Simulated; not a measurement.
# FeSnAgS4, r2SCAN: a self-consistent calculation at fixed positions

Program: an electronic-structure code (development build), plane waves with its own PAW datasets. The cell is a crystal's, with a point defect. It was generated, and needn't be a real material.

## Input

Lengths are in Å, energies in eV and positions fractional. Keys for the starting density, mixing and convergence are left out.

```yaml
crystal:
  lattice:
    - [-0.069995, 5.941791, 0.173379]
    - [5.727061, -0.069995, -0.077473]
    - [2.902497, 2.770373, -5.589202]
  atoms:
    - { symbol: Fe, position: [0.00208, 0.995397, 0.005402] }
    - { symbol: Sn, position: [0.500557, 0.504087, 0.002626] }
    - { symbol: Ag, position: [0.751962, 0.249294, 0.500141] }
    - { symbol: S, position: [0.385615, 0.377253, 0.731507] }
    - { symbol: S, position: [0.626766, 0.123667, 0.258789] }
    - { symbol: S, position: [0.893817, 0.878461, 0.739123] }
    - { symbol: S, position: [0.115881, 0.615685, 0.262532] }
kpoints:
  mp_grid: { grid: [4, 4, 3], shift: [0.5, 0.0, 0.5] }
magnetization:
  spin_polarized: false
scf:
  occupations: { method: fermi_dirac, width: 0.041 }
  lower_state_search: "off"
hamiltonian:
  pseudopotentials: { kind: paw }
  xc: r2scan
total_charge: 2
basis:
  ecutwfc: 500
```

## Result

- Free energy: -21758.8713 eV per cell, -3108.4102 eV per atom (its zero depends on the PAW datasets)
- Energy extrapolated to zero smearing: -21758.8571 eV per cell
- Valence electrons: 71
- k-points at the start of the run: 24
- Spin: not polarised

Electrons near each atom are the smooth valence density's integral over a sphere (radii in Å: Fe 1.40, Sn 1.40, Ag 1.40, S 1.32). The spheres may overlap, only waves up to 11 Å⁻¹ are summed, and the values aren't ionic charges.

| Atom | Electrons |
|---|---|
| Fe 1 | 14.88 |
| Sn 2 | 11.96 |
| Ag 3 | 17.99 |
| S 4 | 4.99 |
| S 5 | 5.06 |
| S 6 | 5.02 |
| S 7 | 5.01 |

Long-wave Fourier components of the smooth valence density, as its integral over the cell times exp(-iG·r), in electrons:

| h k l | d, Å | Re | Im |
|---|---|---|---|
| 0 0 1 | 5.628 | 7.48 | -0.64 |
| 1 0 0 | 5.379 | 3.33 | 16.2 |
| 0 1 1 | 5.156 | 2.83 | 16.8 |
| 1 0 1 | 5.127 | 3.06 | -16.4 |
| 0 1 0 | 5.051 | 2.77 | -15.6 |
| 1 -1 0 | 4.167 | 7.73 | -0.59 |
| 1 1 1 | 4.073 | 7.69 | -0.48 |
| 1 -1 -1 | 3.449 | 34.1 | -12.5 |
| 1 1 0 | 3.334 | 34.4 | 11.7 |
| 1 1 2 | 3.267 | 33.6 | -12.8 |
| 1 -1 1 | 3.258 | 33.9 | 10.5 |
| 1 0 -1 | 3.258 | 2.79 | -12.9 |
| 0 1 2 | 3.176 | 3.00 | -12.7 |
| 0 1 -1 | 3.102 | 3.32 | 13.5 |

This state isn't known to be the ground state.
